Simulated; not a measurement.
# Li2Se, PBE: a self-consistent calculation at fixed positions

Program: an electronic-structure code (development build), plane waves with its own PAW datasets. The cell matches entry 1011373 of the Crystallography Open Database, at 0.987 times its volume per atom.

## Input

Lengths are in Å, energies in eV and positions fractional. Keys for the starting density, mixing and convergence are left out.

```yaml
crystal:
  lattice:
    - [0.0, 2.989394, 2.989394]
    - [2.989394, 0.0, 2.989394]
    - [2.989394, 2.989394, 0.0]
  atoms:
    - { symbol: Li, position: [0.25, 0.25, 0.25] }
    - { symbol: Li, position: [0.75, 0.75, 0.75] }
    - { symbol: Se, position: [0.0, 0.0, 0.0] }
kpoints:
  mp_grid: { grid: [5, 5, 5], shift: [0.0, 0.0, 0.0] }
magnetization:
  spin_polarized: false
scf:
  occupations: { method: fermi_dirac }
  lower_state_search: "off"
hamiltonian:
  pseudopotentials: { kind: paw }
  xc: pbe
basis:
  ecutwfc: 420
```

## Result

- Free energy: -5882.2629 eV per cell, -1960.7543 eV per atom (its zero depends on the PAW datasets)
- Energy extrapolated to zero smearing: -5882.2629 eV per cell
- Valence electrons: 22
- k-points at the start of the run: 10
- Spin: not polarised

Electrons near each atom are the smooth valence density's integral over a sphere (radii in Å: Li 1.40, Se 1.40). The spheres may overlap, only waves up to 11 Å⁻¹ are summed, and the values aren't ionic charges.

| Atom | Electrons |
|---|---|
| Li 1 | 2.82 |
| Li 2 | 2.82 |
| Se 3 | 15.20 |

Long-wave Fourier components of the smooth valence density, as its integral over the cell times exp(-iG·r), in electrons:

| h k l | d, Å | Re | Im |
|---|---|---|---|
| 0 0 1 | 3.452 | 11.9 | 0.00 |
| 0 1 0 | 3.452 | 11.9 | 0.00 |
| 1 0 0 | 3.452 | 11.9 | 0.00 |
| 1 1 1 | 3.452 | 11.9 | 0.00 |
| 0 1 1 | 2.989 | 7.23 | 0.00 |
| 1 0 1 | 2.989 | 7.23 | 0.00 |
| 1 1 0 | 2.989 | 7.23 | 0.00 |
| 0 1 -1 | 2.114 | 11.2 | 0.00 |
| 1 0 -1 | 2.114 | 11.2 | 0.00 |
| 1 1 2 | 2.114 | 11.2 | 0.00 |
| 1 2 1 | 2.114 | 11.2 | 0.00 |
| 1 -1 0 | 2.114 | 11.2 | 0.00 |
| 2 1 1 | 2.114 | 11.2 | 0.00 |
| 0 1 2 | 1.803 | 6.90 | 0.00 |

This state isn't known to be the ground state.
